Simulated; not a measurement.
# Os2C4, a composed functional: a self-consistent calculation at fixed positions

Program: an electronic-structure code (development build), plane waves with its own PAW datasets. The cell is a known structure type with other elements put in, at an estimated volume. It was generated, and needn't be a real material.

## Input

Lengths are in Å, energies in eV and positions fractional. Keys for the starting density, mixing and convergence are left out.

```yaml
crystal:
  lattice:
    - [4.215154, 0.0, 0.0]
    - [0.0, 4.869609, 0.0]
    - [0.0, 0.0, 2.407653]
  atoms:
    - { symbol: Os, position: [0.0, 0.0, 0.0] }
    - { symbol: Os, position: [0.5, 0.5, 0.5] }
    - { symbol: C, position: [0.1614, 0.3725, 0.0] }
    - { symbol: C, position: [0.8386, 0.6275, 0.0] }
    - { symbol: C, position: [0.6614, 0.1275, 0.5] }
    - { symbol: C, position: [0.3386, 0.8725, 0.5] }
kpoints:
  mp_grid: { grid: [4, 4, 7], shift: [0.5, 0.5, 0.0] }
magnetization:
  spin_polarized: false
scf:
  occupations: { method: cold, width: 0.0254 }
  lower_state_search: "off"
hamiltonian:
  pseudopotentials: { kind: paw }
  xc:
    exchange: { pbe: { weight: 1.0, kappa: 0.956, mu: 0.1838 } }
    correlation: pbesol
basis:
  ecutwfc: 420
```

## Result

- Free energy: -23684.9751 eV per cell, -3947.4958 eV per atom (its zero depends on the PAW datasets)
- Energy extrapolated to zero smearing: -23684.9747 eV per cell
- Valence electrons: 48
- k-points at the start of the run: 16
- Spin: not polarised

Electrons near each atom are the smooth valence density's integral over a sphere (radii in Å: Os 1.40, C 1.06). The spheres may overlap, only waves up to 11 Å⁻¹ are summed, and the values aren't ionic charges.

| Atom | Electrons |
|---|---|
| Os 1 | 16.61 |
| Os 2 | 16.61 |
| C 3 | 4.21 |
| C 4 | 4.21 |
| C 5 | 4.21 |
| C 6 | 4.21 |

Long-wave Fourier components of the smooth valence density, as its integral over the cell times exp(-iG·r), in electrons:

| h k l | d, Å | Re | Im |
|---|---|---|---|
| 1 1 0 | 3.187 | 15.6 | 0.00 |
| 1 -1 0 | 3.187 | 15.6 | 0.00 |
| 0 2 0 | 2.435 | 13.7 | 0.00 |
| 0 1 1 | 2.158 | 7.83 | 0.00 |
| 0 1 -1 | 2.158 | 7.83 | 0.00 |
| 1 2 0 | 2.108 | 4.69 | 0.00 |
| 1 -2 0 | 2.108 | -4.69 | 0.00 |
| 2 0 0 | 2.108 | 8.69 | 0.00 |
| 1 0 1 | 2.091 | 13.9 | 0.00 |
| 1 0 -1 | 2.091 | 13.9 | 0.00 |
| 2 1 0 | 1.934 | -2.91 | 0.00 |
| 2 -1 0 | 1.934 | 2.91 | 0.00 |
| 1 1 1 | 1.921 | -2.71 | 0.00 |
| 1 1 -1 | 1.921 | -2.71 | 0.00 |

This state isn't known to be the ground state.
